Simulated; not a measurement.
# GaCe3, a composed functional: a self-consistent calculation at fixed positions

Program: an electronic-structure code (development build), plane waves with its own PAW datasets. The cell matches entry 1525487 of the Crystallography Open Database, at 0.881 times its volume per atom.

## Input

Lengths are in Å, energies in eV and positions fractional. Keys for the starting density, mixing and convergence are left out.

```yaml
crystal:
  lattice:
    - [5.17618, 0.0, 0.0]
    - [0.0, 5.17618, 0.0]
    - [0.0, 0.0, 5.17618]
  atoms:
    - { symbol: Ga, position: [0.0, 0.0, 0.0] }
    - { symbol: Ce, position: [0.0, 0.5, 0.5] }
    - { symbol: Ce, position: [0.5, 0.0, 0.5] }
    - { symbol: Ce, position: [0.5, 0.5, 0.0] }
kpoints:
  mp_grid: { grid: [2, 2, 2], shift: [0, 0, 0] }
magnetization:
  spin_polarized: false
scf:
  occupations: { method: fermi_dirac, width: 0.0156 }
hamiltonian:
  pseudopotentials: { kind: paw }
  xc: { preset: r2scan0, exx: 0.396 }
basis:
  ecutwfc: 500
```

## Result

The hybrid ran on the mesh above. Its free energy and density were then corrected to a 4×4×4 mesh, by adding the change that an r2SCAN run showed between the two meshes.

- Free energy: -23549.0155 eV per cell, -5887.2539 eV per atom (its zero depends on the PAW datasets)
- Valence electrons: 49
- Spin: not polarised

Electrons near each atom are the smooth valence density's integral over a sphere (radii in Å: Ga 1.40, Ce 1.40). The spheres may overlap, only waves up to 11 Å⁻¹ are summed, and the values aren't ionic charges.

| Atom | Electrons |
|---|---|
| Ga 1 | 11.66 |
| Ce 2 | 9.16 |
| Ce 3 | 9.16 |
| Ce 4 | 9.16 |

Long-wave Fourier components of the smooth valence density, as its integral over the cell times exp(-iG·r), in electrons:

| h k l | d, Å | Re | Im |
|---|---|---|---|
| 0 0 1 | 5.176 | 2.96 | 0.00 |
| 0 1 0 | 5.176 | 2.96 | 0.00 |
| 1 0 0 | 5.176 | 2.96 | 0.00 |
| 0 1 1 | 3.660 | 4.17 | 0.00 |
| 0 1 -1 | 3.660 | 4.27 | 0.00 |
| 1 0 1 | 3.660 | 4.17 | 0.00 |
| 1 0 -1 | 3.660 | 4.27 | 0.00 |
| 1 1 0 | 3.660 | 4.17 | 0.00 |
| 1 -1 0 | 3.660 | 4.27 | 0.00 |
| 1 1 1 | 2.989 | 22.3 | 0.00 |
| 1 1 -1 | 2.989 | 22.1 | 0.00 |
| 1 -1 1 | 2.989 | 22.1 | 0.00 |
| 1 -1 -1 | 2.989 | 22.1 | 0.00 |
| 0 0 2 | 2.588 | 18.0 | 0.00 |

A later search on this cell and these settings reached a lower state, so the state above isn't the ground state.
